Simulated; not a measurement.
# Pd4Ir4Te4, PBEsol with spin-orbit coupling: a self-consistent calculation at fixed positions

Program: an electronic-structure code (development build), plane waves with its own PAW datasets. The cell is a known structure type with other elements put in, then strained and with its atoms displaced. It was generated, and needn't be a real material.

## Input

Lengths are in Å, energies in eV and positions fractional. Keys for the starting density, mixing and convergence are left out.

```yaml
crystal:
  lattice:
    - [5.941877, -0.002297, -0.164391]
    - [-0.002297, 5.849823, 0.052718]
    - [-0.164391, 0.052718, 5.994715]
  atoms:
    - { symbol: Pd, position: [0.012634, 0.022361, 9.6e-05] }
    - { symbol: Pd, position: [0.455631, 0.00249, 0.49416] }
    - { symbol: Pd, position: [0.508872, 0.495813, 0.969419] }
    - { symbol: Pd, position: [0.019068, 0.480143, 0.518872] }
    - { symbol: Ir, position: [0.634513, 0.597687, 0.626035] }
    - { symbol: Ir, position: [0.846764, 0.397194, 0.12475] }
    - { symbol: Ir, position: [0.130207, 0.842025, 0.391189] }
    - { symbol: Ir, position: [0.382637, 0.137289, 0.861371] }
    - { symbol: Te, position: [0.374792, 0.389554, 0.38085] }
    - { symbol: Te, position: [0.105781, 0.643355, 0.87598] }
    - { symbol: Te, position: [0.878711, 0.137827, 0.630427] }
    - { symbol: Te, position: [0.652029, 0.879806, 0.135974] }
kpoints:
  mp_grid: { grid: [3, 3, 3], shift: [0.0, 0.5, 0.0] }
magnetization:
  noncollinear: true
  spin_orbit: true
scf:
  occupations: { method: fermi_dirac }
hamiltonian:
  pseudopotentials: { kind: paw_fr }
  xc: pbesol
basis:
  ecutwfc: 420
```

## Result

- Free energy: -102560.6909 eV per cell, -8546.7242 eV per atom (its zero depends on the PAW datasets)
- Energy extrapolated to zero smearing: -102560.5296 eV per cell
- Valence electrons: 204
- k-points at the start of the run: 14
- Spin: spinor wavefunctions, with every site's spin moment under 0.01 μB

Electrons near each atom are the smooth valence density's integral over a sphere (radii in Å: Pd 1.40, Ir 1.40, Te 1.40). The spheres may overlap, only waves up to 11 Å⁻¹ are summed, and the values aren't ionic charges.

| Atom | Electrons |
|---|---|
| Pd 1 | 18.00 |
| Pd 2 | 18.09 |
| Pd 3 | 18.29 |
| Pd 4 | 18.39 |
| Ir 5 | 16.23 |
| Ir 6 | 16.18 |
| Ir 7 | 16.27 |
| Ir 8 | 16.15 |
| Te 9 | 14.55 |
| Te 10 | 14.44 |
| Te 11 | 14.47 |
| Te 12 | 14.27 |

Long-wave Fourier components of the smooth valence density, as its integral over the cell times exp(-iG·r), in electrons:

| h k l | d, Å | Re | Im |
|---|---|---|---|
| 0 0 1 | 5.987 | -2.66 | 6.38 |
| 1 0 0 | 5.935 | 1.40 | -1.75 |
| 0 1 0 | 5.849 | -6.32 | -3.20 |
| 1 0 -1 | 4.336 | -1.37 | 10.5 |
| 0 1 1 | 4.222 | 6.72 | -5.10 |
| 1 -1 0 | 4.166 | -0.17 | -11.2 |
| 1 1 0 | 4.166 | 3.12 | -4.32 |
| 0 1 -1 | 4.147 | -2.94 | 1.05 |
| 1 0 1 | 4.104 | 2.46 | 8.29 |
| 1 -1 -1 | 3.505 | 20.2 | -4.83 |
| 1 1 -1 | 3.462 | 17.0 | 0.33 |
| 1 1 1 | 3.379 | 21.2 | 2.53 |
| 1 -1 1 | 3.340 | 26.2 | 1.08 |
| 0 0 2 | 2.994 | 44.4 | 2.15 |

This state isn't known to be the ground state.
